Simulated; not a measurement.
# EuNa2, a composed functional: a self-consistent calculation at fixed positions

Program: an electronic-structure code (development build), plane waves with its own PAW datasets. The cell is a known structure type with other elements put in, at an estimated volume. It was generated, and needn't be a real material.

## Input

Lengths are in Å, energies in eV and positions fractional. Keys for the starting density, mixing and convergence are left out.

```yaml
crystal:
  lattice:
    - [0.0, 3.47082291, 3.47082291]
    - [3.47082291, 0.0, 3.47082291]
    - [3.47082291, 3.47082291, 0.0]
  atoms:
    - { symbol: Eu, position: [0.0, 0.0, 0.0] }
    - { symbol: Na, position: [0.25, 0.25, 0.25] }
    - { symbol: Na, position: [0.75, 0.75, 0.75] }
kpoints:
  mp_grid: { grid: [5, 5, 5], shift: [0.0, 0.0, 0.0] }
magnetization:
  spin_polarized: false
scf:
  occupations: { method: fermi_dirac, width: 0.0469 }
  lower_state_search: "off"
hamiltonian:
  pseudopotentials: { kind: paw }
  xc: { exchange: { slater: 0.85, b88: 0.15 }, correlation: lyp }
basis:
  ecutwfc: 420
```

## Result

- Free energy: -11443.1821 eV per cell, -3814.3940 eV per atom (its zero depends on the PAW datasets)
- Energy extrapolated to zero smearing: -11442.9747 eV per cell
- Valence electrons: 35
- k-points at the start of the run: 10
- Spin: not polarised

Electrons near each atom are the smooth valence density's integral over a sphere (radii in Å: Eu 1.40, Na 1.40). The spheres may overlap, only waves up to 11 Å⁻¹ are summed, and the values aren't ionic charges.

| Atom | Electrons |
|---|---|
| Eu 1 | 14.83 |
| Na 2 | 8.52 |
| Na 3 | 8.52 |

Long-wave Fourier components of the smooth valence density, as its integral over the cell times exp(-iG·r), in electrons:

| h k l | d, Å | Re | Im |
|---|---|---|---|
| 0 0 1 | 4.008 | 11.8 | 0.00 |
| 0 1 0 | 4.008 | 11.8 | 0.00 |
| 1 0 0 | 4.008 | 11.8 | 0.00 |
| 1 1 1 | 4.008 | 11.8 | 0.00 |
| 0 1 1 | 3.471 | -3.18 | 0.00 |
| 1 0 1 | 3.471 | -3.18 | 0.00 |
| 1 1 0 | 3.471 | -3.18 | 0.00 |
| 0 1 -1 | 2.454 | 20.0 | 0.00 |
| 1 0 -1 | 2.454 | 20.0 | 0.00 |
| 1 1 2 | 2.454 | 20.0 | 0.00 |
| 1 2 1 | 2.454 | 20.0 | 0.00 |
| 1 -1 0 | 2.454 | 20.0 | 0.00 |
| 2 1 1 | 2.454 | 20.0 | 0.00 |
| 0 1 2 | 2.093 | 6.41 | 0.00 |

This state isn't known to be the ground state.
